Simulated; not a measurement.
# Ta2O7SrTb2, a composed functional: a self-consistent calculation at fixed positions

Program: an electronic-structure code (development build), plane waves with its own PAW datasets. The cell is a known structure type with other elements put in, at an estimated volume. It was generated, and needn't be a real material.

## Input

Lengths are in Å, energies in eV and positions fractional. Keys for the starting density, mixing and convergence are left out.

```yaml
crystal:
  lattice:
    - [0.0, 4.249923, 0.0]
    - [4.249923, 0.0, 0.0]
    - [2.124961, 2.124961, -9.791209]
  atoms:
    - { symbol: Ta, position: [0.38532, 0.38532, 0.22936] }
    - { symbol: Ta, position: [0.61468, 0.61468, 0.77064] }
    - { symbol: O, position: [0.2817, 0.2817, 0.4366] }
    - { symbol: O, position: [0.7183, 0.7183, 0.5634] }
    - { symbol: O, position: [0.6014, 0.1014, 0.7972] }
    - { symbol: O, position: [0.1014, 0.6014, 0.7972] }
    - { symbol: O, position: [0.3986, 0.8986, 0.2028] }
    - { symbol: O, position: [0.8986, 0.3986, 0.2028] }
    - { symbol: Sr, position: [0.0, 0.0, 0.0] }
    - { symbol: O, position: [0.5, 0.5, 0.0] }
    - { symbol: Tb, position: [0.75, 0.25, 0.5] }
    - { symbol: Tb, position: [0.25, 0.75, 0.5] }
kpoints:
  mp_grid: { grid: [4, 4, 2], shift: [0.5, 0.5, 0.0] }
magnetization:
  spin_polarized: false
scf:
  occupations: { method: gaussian, width: 0.1345 }
  lower_state_search: "off"
hamiltonian:
  pseudopotentials: { kind: paw }
  xc: { exchange: { slater: 0.28, rpw86: 0.72 }, correlation: lyp }
basis:
  ecutwfc: 420
```

## Result

- Free energy: -47062.2097 eV per cell, -3921.8508 eV per atom (its zero depends on the PAW datasets)
- Energy extrapolated to zero smearing: -47062.0326 eV per cell
- Valence electrons: 116
- k-points at the start of the run: 12
- Spin: not polarised

Electrons near each atom are the smooth valence density's integral over a sphere (radii in Å: Ta 1.40, O 0.95, Sr 1.40, Tb 1.40). The spheres may overlap, only waves up to 11 Å⁻¹ are summed, and the values aren't ionic charges.

| Atom | Electrons |
|---|---|
| Ta 1 | 11.19 |
| Ta 2 | 11.19 |
| O 3 | 5.89 |
| O 4 | 5.89 |
| O 5 | 5.63 |
| O 6 | 5.63 |
| O 7 | 5.63 |
| O 8 | 5.63 |
| Sr 9 | 7.91 |
| O 10 | 5.61 |
| Tb 11 | 17.39 |
| Tb 12 | 17.39 |

Long-wave Fourier components of the smooth valence density, as its integral over the cell times exp(-iG·r), in electrons:

| h k l | d, Å | Re | Im |
|---|---|---|---|
| 0 0 1 | 9.791 | -21.6 | 0.00 |
| 0 0 2 | 4.896 | 14.3 | 0.00 |
| 0 1 0 | 4.153 | -14.0 | 0.00 |
| 0 1 1 | 4.153 | -14.0 | 0.00 |
| 1 0 0 | 4.153 | -14.0 | 0.00 |
| 1 0 1 | 4.153 | -14.0 | 0.00 |
| 0 1 2 | 3.562 | 14.6 | 0.00 |
| 0 1 -1 | 3.562 | 14.6 | 0.00 |
| 1 0 2 | 3.562 | 14.6 | 0.00 |
| 1 0 -1 | 3.562 | 14.6 | 0.00 |
| 0 0 3 | 3.264 | -38.7 | 0.00 |
| 1 1 1 | 3.005 | -10.5 | 0.00 |
| 1 -1 0 | 3.005 | -10.5 | 0.00 |
| 0 1 3 | 2.880 | 3.42 | 0.00 |

This state isn't known to be the ground state.
